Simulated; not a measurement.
# Pd5I2Al, r2SCAN: a self-consistent calculation at fixed positions

Program: an electronic-structure code (development build), plane waves with its own PAW datasets. The cell is a slab in vacuum. It was generated, and needn't be a real material.

## Input

Lengths are in Å, energies in eV and positions fractional. Keys for the starting density, mixing and convergence are left out.

```yaml
crystal:
  lattice:
    - [3.928606, 0.0, 0.0]
    - [1.876861, 9.758302, 0.0]
    - [0.0, 0.0, 11.507729]
  atoms:
    - { symbol: Pd, position: [0.988907, 0.029345, 0.106532] }
    - { symbol: I, position: [0.159852, 0.687264, 0.164555] }
    - { symbol: I, position: [0.828194, 0.369631, 0.035158] }
    - { symbol: Pd, position: [0.059574, 0.899058, 0.298302] }
    - { symbol: Pd, position: [0.56476, 0.855926, 0.130305] }
    - { symbol: Pd, position: [0.882516, 0.240079, 0.23711] }
    - { symbol: Pd, position: [0.407101, 0.198341, 0.068014] }
    - { symbol: Al, position: [0.489049, 0.065367, 0.272386] }
kpoints:
  mp_grid: { grid: [5, 2, 1], shift: [0.0, 0.5, 0.0] }
magnetization:
  spin_polarized: false
scf:
  occupations: { method: gaussian, width: 0.1105 }
  lower_state_search: "off"
hamiltonian:
  pseudopotentials: { kind: paw }
  xc: r2scan
basis:
  ecutwfc: 500
```

## Result

- Free energy: -50523.8985 eV per cell, -6315.4873 eV per atom (its zero depends on the PAW datasets)
- Energy extrapolated to zero smearing: -50523.8895 eV per cell
- Valence electrons: 127
- k-points at the start of the run: 5
- Spin: not polarised

Electrons near each atom are the smooth valence density's integral over a sphere (radii in Å: Pd 1.40, I 1.40, Al 1.40). The spheres may overlap, only waves up to 11 Å⁻¹ are summed, and the values aren't ionic charges.

| Atom | Electrons |
|---|---|
| Pd 1 | 17.49 |
| I 2 | 15.19 |
| I 3 | 15.17 |
| Pd 4 | 17.37 |
| Pd 5 | 17.46 |
| Pd 6 | 17.31 |
| Pd 7 | 17.43 |
| Al 8 | 2.12 |

Long-wave Fourier components of the smooth valence density, as its integral over the cell times exp(-iG·r), in electrons:

| h k l | d, Å | Re | Im |
|---|---|---|---|
| 0 0 1 | 11.508 | 61.5 | -84.9 |
| 0 1 0 | 9.758 | 33.2 | -10.8 |
| 0 1 1 | 7.443 | 10.0 | -44.1 |
| 0 1 -1 | 7.443 | 4.39 | 12.8 |
| 0 0 2 | 5.754 | -11.5 | -55.1 |
| 0 1 2 | 4.956 | -14.8 | -29.5 |
| 0 1 -2 | 4.956 | -10.2 | -6.05 |
| 0 2 0 | 4.879 | -21.4 | 15.3 |
| 0 2 1 | 4.492 | -1.78 | 17.8 |
| 0 2 -1 | 4.492 | -19.3 | -15.0 |
| 1 0 0 | 3.858 | 23.7 | 3.43 |
| 1 1 0 | 3.845 | 23.7 | -6.88 |
| 0 0 3 | 3.836 | -7.31 | -19.2 |
| 0 2 2 | 3.721 | 1.01 | 10.5 |

This state isn't known to be the ground state.
